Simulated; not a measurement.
# Bi2BaSrS8B2, a composed functional: a self-consistent calculation at fixed positions

Program: an electronic-structure code (development build), plane waves with its own PAW datasets. The cell is a crystal's, with a point defect. It was generated, and needn't be a real material.

## Input

Lengths are in Å, energies in eV and positions fractional. Keys for the starting density, mixing and convergence are left out.

```yaml
crystal:
  lattice:
    - [-0.046436, 6.327579, 0.018494]
    - [7.595817, -3.219509, -0.082481]
    - [1.60869, -0.033231, -7.529586]
  atoms:
    - { symbol: Bi, position: [0.460545, 0.922102, 0.262016] }
    - { symbol: Bi, position: [0.56475, 0.107308, 0.745102] }
    - { symbol: Ba, position: [0.831699, 0.619859, 0.701634] }
    - { symbol: Sr, position: [0.203002, 0.368564, 0.306315] }
    - { symbol: S, position: [0.327635, 0.674302, 0.546577] }
    - { symbol: S, position: [0.654531, 0.324082, 0.440694] }
    - { symbol: S, position: [0.956349, 0.926173, 0.307008] }
    - { symbol: S, position: [0.026868, 0.055931, 0.670703] }
    - { symbol: S, position: [0.603657, 0.723655, 0.062565] }
    - { symbol: S, position: [0.867262, 0.291292, 0.942646] }
    - { symbol: S, position: [0.356971, 0.268353, 0.940111] }
    - { symbol: S, position: [0.136976, 0.742253, 0.072836] }
    - { symbol: B, position: [0.903767, 0.803381, 0.142369] }
    - { symbol: B, position: [0.131172, 0.192969, 0.829003] }
kpoints:
  mp_grid: { grid: [3, 3, 3], shift: [0.5, 0.5, 0.5] }
magnetization:
  spin_polarized: false
scf:
  occupations: { method: fermi_dirac, width: 0.0369 }
  lower_state_search: "off"
hamiltonian:
  pseudopotentials: { kind: paw }
  xc: { exchange: { b88: 0.54, rpbe: 0.46 }, correlation: lyp }
basis:
  ecutwfc: 420
```

## Result

- Free energy: -41917.5815 eV per cell, -2994.1130 eV per atom (its zero depends on the PAW datasets)
- Energy extrapolated to zero smearing: -41917.5815 eV per cell
- Valence electrons: 104
- k-points at the start of the run: 14
- Spin: not polarised

Electrons near each atom are the smooth valence density's integral over a sphere (radii in Å: Bi 1.40, Ba 1.40, Sr 1.40, S 1.32, B 1.15). The spheres may overlap, only waves up to 11 Å⁻¹ are summed, and the values aren't ionic charges.

| Atom | Electrons |
|---|---|
| Bi 1 | 12.67 |
| Bi 2 | 12.68 |
| Ba 3 | 7.33 |
| Sr 4 | 7.91 |
| S 5 | 5.28 |
| S 6 | 5.27 |
| S 7 | 5.58 |
| S 8 | 5.51 |
| S 9 | 5.43 |
| S 10 | 5.29 |
| S 11 | 5.69 |
| S 12 | 5.50 |
| B 13 | 3.31 |
| B 14 | 3.30 |

Long-wave Fourier components of the smooth valence density, as its integral over the cell times exp(-iG·r), in electrons:

| h k l | d, Å | Re | Im |
|---|---|---|---|
| 0 0 1 | 7.514 | 1.15 | -1.19 |
| 0 1 0 | 7.390 | 13.8 | -1.92 |
| 0 1 1 | 5.959 | 16.4 | -0.94 |
| 1 -1 0 | 5.844 | -10.1 | -1.38 |
| 1 0 0 | 5.789 | -9.75 | -0.35 |
| 1 -1 -1 | 4.832 | -9.32 | 0.78 |
| 1 0 1 | 4.775 | -10.4 | 2.15 |
| 0 1 -1 | 4.773 | -13.1 | 1.55 |
| 1 -1 1 | 4.421 | 12.5 | -1.94 |
| 1 0 -1 | 4.417 | 13.1 | -1.14 |
| 1 -2 0 | 3.912 | -9.11 | -0.23 |
| 1 1 0 | 3.863 | -9.23 | 3.09 |
| 0 0 2 | 3.757 | -17.5 | 0.96 |
| 1 -2 -1 | 3.752 | -9.14 | -5.18 |

This state isn't known to be the ground state.
